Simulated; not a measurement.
# Ni2TlSn, PBE: a self-consistent calculation at fixed positions

Program: an electronic-structure code (development build), plane waves with its own PAW datasets. The cell is a known structure type with other elements put in, then strained and with its atoms displaced. It was generated, and needn't be a real material.

## Input

Lengths are in Å, energies in eV and positions fractional. Keys for the starting density, mixing and convergence are left out.

```yaml
crystal:
  lattice:
    - [0.020983, 3.246279, 3.276006]
    - [3.436372, -0.030094, 3.327083]
    - [3.406903, 3.267887, -0.000624]
  atoms:
    - { symbol: Ni, position: [0.245074, 0.270913, 0.225936] }
    - { symbol: Ni, position: [0.751944, 0.743685, 0.783915] }
    - { symbol: Tl, position: [0.491, 0.503255, 0.5079] }
    - { symbol: Sn, position: [0.025623, 0.964909, 0.013427] }
kpoints:
  mp_grid: { grid: [5, 5, 5], shift: [0.0, 0.0, 0.0] }
magnetization:
  spin_polarized: false
scf:
  occupations: { method: fermi_dirac }
  lower_state_search: "off"
hamiltonian:
  pseudopotentials: { kind: paw }
  xc: pbe
basis:
  ecutwfc: 420
```

## Result

- Free energy: -29146.8457 eV per cell, -7286.7114 eV per atom (its zero depends on the PAW datasets)
- Energy extrapolated to zero smearing: -29146.7950 eV per cell
- Valence electrons: 63
- k-points at the start of the run: 63
- Spin: not polarised

Electrons near each atom are the smooth valence density's integral over a sphere (radii in Å: Ni 1.38, Tl 1.40, Sn 1.40). The spheres may overlap, only waves up to 11 Å⁻¹ are summed, and the values aren't ionic charges.

| Atom | Electrons |
|---|---|
| Ni 1 | 17.35 |
| Ni 2 | 17.35 |
| Tl 3 | 11.34 |
| Sn 4 | 12.21 |

Long-wave Fourier components of the smooth valence density, as its integral over the cell times exp(-iG·r), in electrons:

| h k l | d, Å | Re | Im |
|---|---|---|---|
| 0 1 0 | 3.884 | -1.70 | 2.44 |
| 0 0 1 | 3.840 | 6.59 | -0.56 |
| 1 1 1 | 3.836 | -2.43 | 0.11 |
| 1 0 0 | 3.805 | 1.67 | -2.03 |
| 0 1 1 | 3.411 | -11.9 | 2.90 |
| 1 1 0 | 3.301 | -12.0 | 1.85 |
| 1 0 1 | 3.272 | -11.7 | -1.49 |
| 1 2 1 | 2.390 | 35.3 | -1.65 |
| 1 -1 0 | 2.364 | 34.5 | -0.66 |
| 1 1 2 | 2.358 | 33.9 | -3.24 |
| 1 0 -1 | 2.355 | 34.7 | 0.99 |
| 0 1 -1 | 2.342 | 33.8 | 1.69 |
| 2 1 1 | 2.306 | 34.1 | -2.28 |
| 0 2 1 | 2.056 | 0.82 | 2.28 |

This state isn't known to be the ground state.
